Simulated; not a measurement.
# Lu6Sb2Mg, a composed functional: a self-consistent calculation at fixed positions

Program: an electronic-structure code (development build), plane waves with its own PAW datasets. The cell is a known structure type with other elements put in, at an estimated volume, with no exact symmetry. It was generated, and needn't be a real material.

## Input

Lengths are in Å, energies in eV and positions fractional. Keys for the starting density, mixing and convergence are left out.

```yaml
crystal:
  lattice:
    - [7.85976244, -0.02551504, 0.01180212]
    - [-3.95197723, 6.96641773, -0.06890393]
    - [0.0060797, -0.0374734, 4.06440342]
  atoms:
    - { symbol: Lu, position: [0.590972, 0.988897, 0.505957] }
    - { symbol: Lu, position: [0.384879, 0.38579, 0.488316] }
    - { symbol: Lu, position: [0.982026, 0.601409, 0.485512] }
    - { symbol: Sb, position: [0.336444, 0.657474, 0.999106] }
    - { symbol: Sb, position: [0.671412, 0.327835, 0.966219] }
    - { symbol: Lu, position: [0.23367, 0.988955, 0.987885] }
    - { symbol: Lu, position: [0.774403, 0.769405, 0.005204] }
    - { symbol: Lu, position: [0.995979, 0.245618, 0.988286] }
    - { symbol: Mg, position: [0.980712, 0.000143, 0.477657] }
kpoints:
  mp_grid: { grid: [3, 3, 5], shift: [0.5, 0.5, 0.5] }
magnetization:
  spin_polarized: false
scf:
  occupations: { method: fermi_dirac }
  lower_state_search: "off"
hamiltonian:
  pseudopotentials: { kind: paw }
  xc: { exchange: r2scan, correlation: pbesol }
basis:
  ecutwfc: 500
```

## Result

- Free energy: -103480.9576 eV per cell, -11497.8842 eV per atom (its zero depends on the PAW datasets)
- Energy extrapolated to zero smearing: -103480.8029 eV per cell
- Valence electrons: 190
- k-points at the start of the run: 23
- Spin: not polarised

Electrons near each atom are the smooth valence density's integral over a sphere (radii in Å: Lu 1.40, Sb 1.40, Mg 1.40). The spheres may overlap, only waves up to 11 Å⁻¹ are summed, and the values aren't ionic charges.

| Atom | Electrons |
|---|---|
| Lu 1 | 22.83 |
| Lu 2 | 22.80 |
| Lu 3 | 22.84 |
| Sb 4 | 13.35 |
| Sb 5 | 13.37 |
| Lu 6 | 22.94 |
| Lu 7 | 23.02 |
| Lu 8 | 22.97 |
| Mg 9 | 9.48 |

Long-wave Fourier components of the smooth valence density, as its integral over the cell times exp(-iG·r), in electrons:

| h k l | d, Å | Re | Im |
|---|---|---|---|
| 0 1 0 | 6.953 | 9.15 | 0.98 |
| 1 -1 0 | 6.861 | 7.57 | -0.43 |
| 1 0 0 | 6.824 | 11.1 | 1.70 |
| 0 0 1 | 4.064 | 13.9 | 1.05 |
| 1 -2 0 | 4.004 | -15.3 | 4.76 |
| 1 1 0 | 3.981 | -16.6 | 6.54 |
| 2 -1 0 | 3.930 | -7.45 | -10.2 |
| 0 1 -1 | 3.537 | 10.2 | -1.56 |
| 1 -1 1 | 3.514 | 12.3 | -2.71 |
| 1 0 -1 | 3.502 | 18.0 | 1.59 |
| 1 0 1 | 3.482 | 16.3 | -2.29 |
| 0 1 1 | 3.481 | 17.7 | 3.12 |
| 1 -1 -1 | 3.479 | 11.6 | 4.30 |
| 0 2 0 | 3.476 | 6.06 | 8.32 |

This state isn't known to be the ground state.
